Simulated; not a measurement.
# Ho3Al9, PBE: a self-consistent calculation at fixed positions

Program: an electronic-structure code (development build), plane waves with its own PAW datasets. The cell matches entry 1535345 of the Crystallography Open Database, at 1.003 times its volume per atom.

## Input

Lengths are in Å, energies in eV and positions fractional. Keys for the starting density, mixing and convergence are left out.

```yaml
crystal:
  lattice:
    - [6.137946, 0.0, 0.0]
    - [-3.068973, 5.315619, 0.0]
    - [0.0, -3.543743, 7.002113]
  atoms:
    - { symbol: Ho, position: [0.0, 0.0, 0.0] }
    - { symbol: Al, position: [0.5, 0.0, 0.0] }
    - { symbol: Al, position: [0.0, 0.5, 0.0] }
    - { symbol: Al, position: [0.5, 0.5, 0.0] }
    - { symbol: Ho, position: [0.21754, 0.43508, 0.65262] }
    - { symbol: Ho, position: [0.78246, 0.56492, 0.34738] }
    - { symbol: Al, position: [0.2964, 0.5928, 0.3309] }
    - { symbol: Al, position: [0.7381, 0.0345, 0.3309] }
    - { symbol: Al, position: [0.2964, 0.0345, 0.3309] }
    - { symbol: Al, position: [0.2619, 0.9655, 0.6691] }
    - { symbol: Al, position: [0.7036, 0.4072, 0.6691] }
    - { symbol: Al, position: [0.7036, 0.9655, 0.6691] }
kpoints:
  mp_grid: { grid: [4, 4, 3], shift: [0.0, 0.5, 0.0] }
magnetization:
  spin_polarized: false
scf:
  occupations: { method: methfessel_paxton, width: 0.0132 }
  lower_state_search: "off"
hamiltonian:
  pseudopotentials: { kind: paw }
  xc: pbe
basis:
  ecutwfc: 420
```

## Result

- Free energy: -38791.8379 eV per cell, -3232.6532 eV per atom (its zero depends on the PAW datasets)
- Energy extrapolated to zero smearing: -38791.8379 eV per cell
- Valence electrons: 90
- k-points at the start of the run: 16
- Spin: not polarised

Electrons near each atom are the smooth valence density's integral over a sphere (radii in Å: Ho 1.40, Al 1.40). The spheres may overlap, only waves up to 11 Å⁻¹ are summed, and the values aren't ionic charges.

| Atom | Electrons |
|---|---|
| Ho 1 | 19.10 |
| Al 2 | 2.07 |
| Al 3 | 2.07 |
| Al 4 | 2.07 |
| Ho 5 | 19.11 |
| Ho 6 | 19.11 |
| Al 7 | 2.15 |
| Al 8 | 2.14 |
| Al 9 | 2.14 |
| Al 10 | 2.14 |
| Al 11 | 2.15 |
| Al 12 | 2.14 |

Long-wave Fourier components of the smooth valence density, as its integral over the cell times exp(-iG·r), in electrons:

| h k l | d, Å | Re | Im |
|---|---|---|---|
| 0 0 1 | 7.002 | -2.68 | 0.00 |
| 0 1 -1 | 5.153 | 20.8 | 0.00 |
| 1 0 0 | 5.153 | 20.8 | 0.00 |
| 1 -1 0 | 5.153 | 20.8 | 0.00 |
| 0 1 0 | 4.743 | -12.4 | 0.00 |
| 1 0 -1 | 4.743 | -12.4 | 0.00 |
| 1 -1 1 | 4.743 | -12.4 | 0.00 |
| 0 1 -2 | 3.736 | 34.7 | 0.00 |
| 1 0 1 | 3.736 | 34.7 | 0.00 |
| 1 -1 -1 | 3.736 | 34.7 | 0.00 |
| 0 0 2 | 3.501 | 4.62 | 0.00 |
| 0 1 1 | 3.296 | 37.6 | 0.00 |
| 1 0 -2 | 3.296 | 37.6 | 0.00 |
| 1 -1 2 | 3.296 | 37.6 | 0.00 |

This state isn't known to be the ground state.
